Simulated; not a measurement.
# PrCu2B2, a composed functional: a self-consistent calculation at fixed positions

Program: an electronic-structure code (development build), plane waves with its own PAW datasets. The cell is a known structure type with other elements put in, at an estimated volume. It was generated, and needn't be a real material.

## Input

Lengths are in Å, energies in eV and positions fractional. Keys for the starting density, mixing and convergence are left out.

```yaml
crystal:
  lattice:
    - [0.0, 3.6860722, 0.0]
    - [3.6860722, 0.0, 0.0]
    - [1.8430366, 1.8430366, -4.83848542]
  atoms:
    - { symbol: Pr, position: [0.0, 0.0, 0.0] }
    - { symbol: Cu, position: [0.75, 0.25, 0.5] }
    - { symbol: Cu, position: [0.25, 0.75, 0.5] }
    - { symbol: B, position: [0.3807, 0.3807, 0.2386] }
    - { symbol: B, position: [0.6193, 0.6193, 0.7614] }
kpoints:
  mp_grid: { grid: [5, 5, 4], shift: [0.0, 0.0, 0.5] }
magnetization:
  spin_polarized: false
scf:
  occupations: { method: fermi_dirac }
  lower_state_search: standard
hamiltonian:
  pseudopotentials: { kind: paw }
  xc: { exchange: r2scan, correlation: pbe }
basis:
  ecutwfc: 500
```

## Result

- Free energy: -20521.2323 eV per cell, -4104.2465 eV per atom (its zero depends on the PAW datasets)
- Energy extrapolated to zero smearing: -20521.0921 eV per cell
- Valence electrons: 57
- k-points at the start of the run: 30
- Spin: not polarised

Electrons near each atom are the smooth valence density's integral over a sphere (radii in Å: Pr 1.40, Cu 1.40, B 1.15). The spheres may overlap, only waves up to 11 Å⁻¹ are summed, and the values aren't ionic charges.

| Atom | Electrons |
|---|---|
| Pr 1 | 10.48 |
| Cu 2 | 19.04 |
| Cu 3 | 19.04 |
| B 4 | 2.64 |
| B 5 | 2.64 |

Long-wave Fourier components of the smooth valence density, as its integral over the cell times exp(-iG·r), in electrons:

| h k l | d, Å | Re | Im |
|---|---|---|---|
| 0 0 1 | 4.838 | -24.6 | 0.00 |
| 0 1 0 | 3.445 | 4.17 | 0.00 |
| 1 0 0 | 3.445 | 4.17 | 0.00 |
| 0 1 1 | 3.445 | 4.17 | 0.00 |
| 1 0 1 | 3.445 | 4.17 | 0.00 |
| 1 1 1 | 2.606 | -20.8 | 0.00 |
| 1 -1 0 | 2.606 | -20.8 | 0.00 |
| 0 1 -1 | 2.427 | 4.92 | 0.00 |
| 1 0 -1 | 2.427 | 4.92 | 0.00 |
| 0 1 2 | 2.427 | 4.92 | 0.00 |
| 1 0 2 | 2.427 | 4.92 | 0.00 |
| 0 0 2 | 2.419 | 27.8 | 0.00 |
| 1 1 0 | 2.295 | 28.6 | 0.00 |
| 1 1 2 | 2.295 | 28.6 | 0.00 |

This state isn't known to be the ground state.
